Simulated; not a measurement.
# PGeAg2K4, r2SCAN: a self-consistent calculation at fixed positions

Program: an electronic-structure code (development build), plane waves with its own PAW datasets. The cell is a crystal's, with a point defect. It was generated, and needn't be a real material.

## Input

Lengths are in Å, energies in eV and positions fractional. Keys for the starting density, mixing and convergence are left out.

```yaml
crystal:
  lattice:
    - [5.060061, 3.881462, 0.108003]
    - [5.036472, -3.851376, -0.076889]
    - [-0.01891, -0.143319, -6.060751]
  atoms:
    - { symbol: P, position: [0.233224, 0.755715, 0.70551] }
    - { symbol: Ge, position: [0.759277, 0.240869, 0.254311] }
    - { symbol: Ag, position: [0.514654, 0.502358, 0.010581] }
    - { symbol: Ag, position: [0.488547, 0.49961, 0.466855] }
    - { symbol: K, position: [0.707778, 0.988878, 0.729577] }
    - { symbol: K, position: [0.314227, 0.036415, 0.287326] }
    - { symbol: K, position: [0.922361, 0.684984, 0.205409] }
    - { symbol: K, position: [0.048425, 0.252441, 0.787389] }
kpoints:
  mp_grid: { grid: [3, 3, 3], shift: [0.0, 0.5, 0.0] }
magnetization:
  spin_polarized: false
scf:
  occupations: { method: fermi_dirac, width: 0.146 }
  lower_state_search: "off"
hamiltonian:
  pseudopotentials: { kind: paw }
  xc: r2scan
total_charge: 1
basis:
  ecutwfc: 500
```

## Result

- Free energy: -26447.1708 eV per cell, -3305.8963 eV per atom (its zero depends on the PAW datasets)
- Energy extrapolated to zero smearing: -26446.9674 eV per cell
- Valence electrons: 92
- k-points at the start of the run: 14
- Spin: not polarised

Electrons near each atom are the smooth valence density's integral over a sphere (radii in Å: P 1.39, Ge 1.40, Ag 1.40, K 1.40). The spheres may overlap, only waves up to 11 Å⁻¹ are summed, and the values aren't ionic charges.

| Atom | Electrons |
|---|---|
| P 1 | 4.23 |
| Ge 2 | 12.93 |
| Ag 3 | 18.06 |
| Ag 4 | 18.10 |
| K 5 | 7.83 |
| K 6 | 7.82 |
| K 7 | 7.82 |
| K 8 | 7.83 |

Long-wave Fourier components of the smooth valence density, as its integral over the cell times exp(-iG·r), in electrons:

| h k l | d, Å | Re | Im |
|---|---|---|---|
| 1 0 0 | 6.153 | -24.0 | 10.5 |
| 0 1 0 | 6.119 | -21.6 | -10.1 |
| 0 0 1 | 6.056 | -0.06 | -13.2 |
| 1 1 0 | 5.048 | 34.3 | -1.59 |
| 1 0 -1 | 4.408 | -3.84 | -1.12 |
| 0 1 1 | 4.379 | -7.89 | 6.47 |
| 0 1 -1 | 4.233 | 1.05 | -6.15 |
| 1 0 1 | 4.229 | 10.6 | 9.14 |
| 1 1 -1 | 3.889 | -0.22 | 5.58 |
| 1 1 1 | 3.866 | -2.74 | -10.8 |
| 1 -1 0 | 3.863 | 15.5 | 0.41 |
| 1 -1 -1 | 3.329 | 21.3 | -6.87 |
| 1 -1 1 | 3.189 | -16.8 | 3.65 |
| 2 1 0 | 3.092 | -39.4 | 7.09 |

This state isn't known to be the ground state.
